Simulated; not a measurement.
# Cr2W2O8, r2SCAN: a self-consistent calculation at fixed positions

Program: an electronic-structure code (development build), plane waves with its own PAW datasets. The cell is a known structure type with other elements put in, at an estimated volume. It was generated, and needn't be a real material.

## Input

Lengths are in Å, energies in eV and positions fractional. Keys for the starting density, mixing and convergence are left out.

```yaml
crystal:
  lattice:
    - [4.75241292, 0.0, 0.0]
    - [-0.73974475, 5.85181321, 0.0]
    - [-0.21571612, 0.11553247, 4.92332471]
  atoms:
    - { symbol: Cr, position: [0.5065, 0.6608, 0.2555] }
    - { symbol: Cr, position: [0.4935, 0.3392, 0.7445] }
    - { symbol: W, position: [0.9775, 0.1729, 0.2447] }
    - { symbol: W, position: [0.0225, 0.8271, 0.7553] }
    - { symbol: O, position: [0.2635, 0.3802, 0.4015] }
    - { symbol: O, position: [0.7365, 0.6198, 0.5985] }
    - { symbol: O, position: [0.2175, 0.909, 0.4465] }
    - { symbol: O, position: [0.7825, 0.091, 0.5535] }
    - { symbol: O, position: [0.7527, 0.3567, 0.0745] }
    - { symbol: O, position: [0.2473, 0.6433, 0.9255] }
    - { symbol: O, position: [0.7845, 0.8778, 0.0729] }
    - { symbol: O, position: [0.2155, 0.1222, 0.9271] }
kpoints:
  mp_grid: { grid: [4, 3, 4], shift: [0.0, 0.0, 0.0] }
magnetization:
  spin_polarized: false
scf:
  occupations: { method: tetrahedron }
  lower_state_search: "off"
hamiltonian:
  pseudopotentials: { kind: paw }
  xc: r2scan
basis:
  ecutwfc: 500
```

## Result

- Free energy: -32109.1330 eV per cell, -2675.7611 eV per atom (its zero depends on the PAW datasets)
- Valence electrons: 104
- k-points at the start of the run: 26
- Spin: not polarised

Electrons near each atom are the smooth valence density's integral over a sphere (radii in Å: Cr 1.40, W 1.40, O 0.95). The spheres may overlap, only waves up to 11 Å⁻¹ are summed, and the values aren't ionic charges.

| Atom | Electrons |
|---|---|
| Cr 1 | 13.54 |
| Cr 2 | 13.54 |
| W 3 | 13.49 |
| W 4 | 13.49 |
| O 5 | 5.81 |
| O 6 | 5.81 |
| O 7 | 5.79 |
| O 8 | 5.79 |
| O 9 | 5.82 |
| O 10 | 5.82 |
| O 11 | 5.82 |
| O 12 | 5.82 |

Long-wave Fourier components of the smooth valence density, as its integral over the cell times exp(-iG·r), in electrons:

| h k l | d, Å | Re | Im |
|---|---|---|---|
| 0 1 0 | 5.850 | -0.12 | 0.00 |
| 0 0 1 | 4.923 | 0.18 | 0.00 |
| 1 0 0 | 4.711 | 0.93 | 0.00 |
| 1 -1 0 | 3.915 | 22.4 | 0.00 |
| 0 1 1 | 3.811 | -0.83 | 0.00 |
| 0 1 -1 | 3.724 | -0.06 | 0.00 |
| 1 0 -1 | 3.475 | -0.93 | 0.00 |
| 1 1 0 | 3.465 | 22.7 | 0.00 |
| 1 0 1 | 3.337 | 4.88 | 0.00 |
| 1 -1 -1 | 3.140 | -32.5 | 0.00 |
| 1 -1 1 | 2.993 | 26.9 | 0.00 |
| 0 2 0 | 2.925 | -13.4 | 0.00 |
| 1 1 -1 | 2.855 | 24.2 | 0.00 |
| 1 1 1 | 2.812 | -23.0 | 0.00 |

This state isn't known to be the ground state.
